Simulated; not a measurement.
# AgNbF6, r2SCAN with spin-orbit coupling: a self-consistent calculation at fixed positions

Program: an electronic-structure code (development build), plane waves with its own PAW datasets. The cell is a known structure type with other elements put in, at an estimated volume. It was generated, and needn't be a real material.

## Input

Lengths are in Å, energies in eV and positions fractional. Keys for the starting density, mixing and convergence are left out.

```yaml
crystal:
  lattice:
    - [5.437282, 0.0, 0.0]
    - [-2.718641, 4.708828, 0.0]
    - [0.0, -3.139215, 4.846269]
  atoms:
    - { symbol: Ag, position: [0.5, 0.0, 0.5] }
    - { symbol: Nb, position: [0.0, 0.0, 0.0], spin: 1, spin_axis: [0.0, -0.54367, 0.8393] }
    - { symbol: F, position: [0.3427, 0.4819, 0.2427] }
    - { symbol: F, position: [0.7608, 0.1035, 0.2427] }
    - { symbol: F, position: [0.1392, 0.9, 0.2427] }
    - { symbol: F, position: [0.6573, 0.5181, 0.7573] }
    - { symbol: F, position: [0.2392, 0.8965, 0.7573] }
    - { symbol: F, position: [0.8608, 0.1, 0.7573] }
kpoints:
  mp_grid: { grid: [4, 5, 4], shift: [0.5, 0.0, 0.0] }
magnetization:
  noncollinear: true
  spin_orbit: true
scf:
  occupations: { method: cold, width: 0.1329 }
hamiltonian:
  pseudopotentials: { kind: paw_fr }
  xc: r2scan
basis:
  ecutwfc: 500
```

## Result

- Free energy: -17016.5167 eV per cell, -2127.0646 eV per atom (its zero depends on the PAW datasets)
- Energy extrapolated to zero smearing: -17016.5167 eV per cell
- Valence electrons: 74
- k-points at the start of the run: 40
- Spin: spinor wavefunctions, with every site's spin moment under 0.01 μB

Electrons near each atom are the smooth valence density's integral over a sphere (radii in Å: Ag 1.40, Nb 1.40, F 0.96). The spheres may overlap, only waves up to 11 Å⁻¹ are summed, and the values aren't ionic charges.

| Atom | Electrons |
|---|---|
| Ag 1 | 18.26 |
| Nb 2 | 11.54 |
| F 3 | 6.75 |
| F 4 | 6.75 |
| F 5 | 6.75 |
| F 6 | 6.75 |
| F 7 | 6.75 |
| F 8 | 6.75 |

Long-wave Fourier components of the smooth valence density, as the integral over the cell of the density times exp(-iG·r), in electrons:

| h k l | d, Å | Re | Im |
|---|---|---|---|
| 0 0 1 | 4.846 | -4.85 | 0.00 |
| 0 1 -1 | 4.480 | -4.59 | 0.00 |
| 1 0 0 | 4.480 | -4.59 | 0.00 |
| 1 -1 0 | 4.480 | -4.59 | 0.00 |
| 0 1 0 | 3.952 | 30.4 | 0.00 |
| 1 0 -1 | 3.952 | 30.4 | 0.00 |
| 1 -1 1 | 3.952 | 30.4 | 0.00 |
| 1 0 1 | 2.877 | 12.2 | 0.00 |
| 1 -1 -1 | 2.877 | 12.2 | 0.00 |
| 0 1 -2 | 2.877 | 12.2 | 0.00 |
| 1 1 -1 | 2.719 | 4.17 | 0.00 |
| 1 -2 1 | 2.719 | 4.17 | 0.00 |
| 2 -1 0 | 2.719 | 4.17 | 0.00 |
| 0 1 1 | 2.474 | -6.67 | 0.00 |

This state isn't known to be the ground state.
